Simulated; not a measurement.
# La2Ge4Si2Li, a composed functional: a self-consistent calculation at fixed positions

Program: an electronic-structure code (development build), plane waves with its own PAW datasets. The cell is strained, with displaced atoms. It was generated, and needn't be a real material.

## Input

Lengths are in Å, energies in eV and positions fractional. Keys for the starting density, mixing and convergence are left out.

```yaml
crystal:
  lattice:
    - [4.218413, -0.005094, -0.001224]
    - [2.122148, -10.782308, 0.009028]
    - [0.00129, 0.004, -4.438808]
  atoms:
    - { symbol: La, position: [0.226823, 0.658912, 0.96527] }
    - { symbol: La, position: [0.823476, 0.321803, 0.010161] }
    - { symbol: Ge, position: [0.049678, 0.880781, 0.510114] }
    - { symbol: Ge, position: [0.939574, 0.118271, 0.527955] }
    - { symbol: Ge, position: [0.479558, 0.116307, 0.029315] }
    - { symbol: Ge, position: [0.559161, 0.896266, 0.011467] }
    - { symbol: Si, position: [0.301837, 0.432584, 0.430416] }
    - { symbol: Si, position: [0.712082, 0.559942, 0.479138] }
    - { symbol: Li, position: [0.998432, 0.006647, 0.987102] }
kpoints:
  mp_grid: { grid: [4, 2, 4], shift: [0.5, 0.5, 0.5] }
magnetization:
  spin_polarized: false
scf:
  occupations: { method: fermi_dirac }
  lower_state_search: "off"
hamiltonian:
  pseudopotentials: { kind: paw }
  xc: { exchange: { b88: 0.15, slater: 0.85 }, correlation: pbe }
basis:
  ecutwfc: 420
```

## Result

- Free energy: -30302.3580 eV per cell, -3366.9287 eV per atom (its zero depends on the PAW datasets)
- Energy extrapolated to zero smearing: -30302.3101 eV per cell
- Valence electrons: 89
- k-points at the start of the run: 16
- Spin: not polarised

Electrons near each atom are the smooth valence density's integral over a sphere (radii in Å: La 1.40, Ge 1.40, Si 1.40, Li 1.40). The spheres may overlap, only waves up to 11 Å⁻¹ are summed, and the values aren't ionic charges.

| Atom | Electrons |
|---|---|
| La 1 | 8.18 |
| La 2 | 8.22 |
| Ge 3 | 12.75 |
| Ge 4 | 12.83 |
| Ge 5 | 12.97 |
| Ge 6 | 12.89 |
| Si 7 | 3.17 |
| Si 8 | 3.17 |
| Li 9 | 3.59 |

Long-wave Fourier components of the smooth valence density, as its integral over the cell times exp(-iG·r), in electrons:

| h k l | d, Å | Re | Im |
|---|---|---|---|
| 0 1 0 | 10.780 | 27.0 | -1.65 |
| 0 2 0 | 5.390 | 4.70 | -1.36 |
| 0 0 1 | 4.439 | 11.1 | -0.25 |
| 1 1 0 | 4.142 | 10.8 | 3.11 |
| 1 0 0 | 4.138 | 4.15 | 2.89 |
| 0 1 -1 | 4.107 | 2.43 | -1.80 |
| 0 1 1 | 4.102 | -1.11 | -0.84 |
| 1 2 0 | 3.642 | -6.50 | 2.36 |
| 1 -1 0 | 3.634 | -8.48 | 3.57 |
| 0 3 0 | 3.593 | -12.1 | 2.64 |
| 0 2 -1 | 3.429 | -4.16 | -0.16 |
| 0 2 1 | 3.423 | -1.02 | -1.81 |
| 1 1 1 | 3.029 | -26.5 | 6.47 |
| 1 0 1 | 3.028 | -31.2 | 6.32 |

This state isn't known to be the ground state.
